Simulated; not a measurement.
# Mo8, PBE: a self-consistent calculation at fixed positions

Program: an electronic-structure code (development build), plane waves with its own PAW datasets. The cell is strained, with displaced atoms. It was generated, and needn't be a real material.

## Input

Lengths are in Å, energies in eV and positions fractional. Keys for the starting density, mixing and convergence are left out.

```yaml
crystal:
  lattice:
    - [-1.634916, 1.558877, 4.682466]
    - [3.095517, -3.192344, 3.088401]
    - [4.752921, 1.61866, -1.631358]
  atoms:
    - { symbol: Mo, position: [0.007387, 0.94708, 0.960749] }
    - { symbol: Mo, position: [0.928141, 0.519283, 0.958318] }
    - { symbol: Mo, position: [0.476697, 0.513267, 0.491265] }
    - { symbol: Mo, position: [0.496252, 0.266188, 0.992342] }
    - { symbol: Mo, position: [0.486249, 0.995424, 0.518879] }
    - { symbol: Mo, position: [0.516843, 0.697845, 0.994756] }
    - { symbol: Mo, position: [0.01373, 0.751641, 0.53273] }
    - { symbol: Mo, position: [0.973196, 0.302994, 0.515302] }
kpoints:
  mp_grid: { grid: [4, 4, 4], shift: [0.0, 0.5, 0.0] }
magnetization:
  spin_polarized: false
scf:
  occupations: { method: fermi_dirac }
  lower_state_search: "off"
hamiltonian:
  pseudopotentials: { kind: paw }
  xc: pbe
basis:
  ecutwfc: 420
```

## Result

- Free energy: -39644.4298 eV per cell, -4955.5537 eV per atom (its zero depends on the PAW datasets)
- Energy extrapolated to zero smearing: -39644.3159 eV per cell
- Valence electrons: 112
- k-points at the start of the run: 32
- Spin: not polarised

Electrons near each atom are the smooth valence density's integral over a sphere (radii in Å: Mo 1.40). The spheres may overlap, only waves up to 11 Å⁻¹ are summed, and the values aren't ionic charges.

| Atom | Electrons |
|---|---|
| Mo 1 | 12.99 |
| Mo 2 | 13.29 |
| Mo 3 | 13.05 |
| Mo 4 | 12.92 |
| Mo 5 | 12.84 |
| Mo 6 | 13.36 |
| Mo 7 | 13.04 |
| Mo 8 | 12.99 |

Long-wave Fourier components of the smooth valence density, as its integral over the cell times exp(-iG·r), in electrons:

| h k l | d, Å | Re | Im |
|---|---|---|---|
| 0 1 0 | 5.155 | -8.88 | 6.41 |
| 0 0 1 | 4.494 | -0.33 | 10.1 |
| 1 0 -1 | 4.490 | -0.36 | -0.24 |
| 1 0 0 | 4.426 | -1.03 | 3.40 |
| 0 1 1 | 3.946 | -3.52 | 3.31 |
| 1 1 0 | 3.909 | 2.43 | -0.61 |
| 1 1 -1 | 3.392 | 4.11 | 1.82 |
| 1 -1 -1 | 3.380 | 7.18 | -7.26 |
| 0 1 -1 | 3.014 | 0.49 | 1.10 |
| 1 -1 0 | 2.989 | 0.45 | -7.35 |
| 1 1 1 | 2.644 | 1.90 | -0.85 |
| 1 0 -2 | 2.607 | -1.26 | -0.12 |
| 0 2 0 | 2.577 | 1.22 | 3.20 |
| 1 0 1 | 2.569 | -1.55 | 8.01 |

This state isn't known to be the ground state.
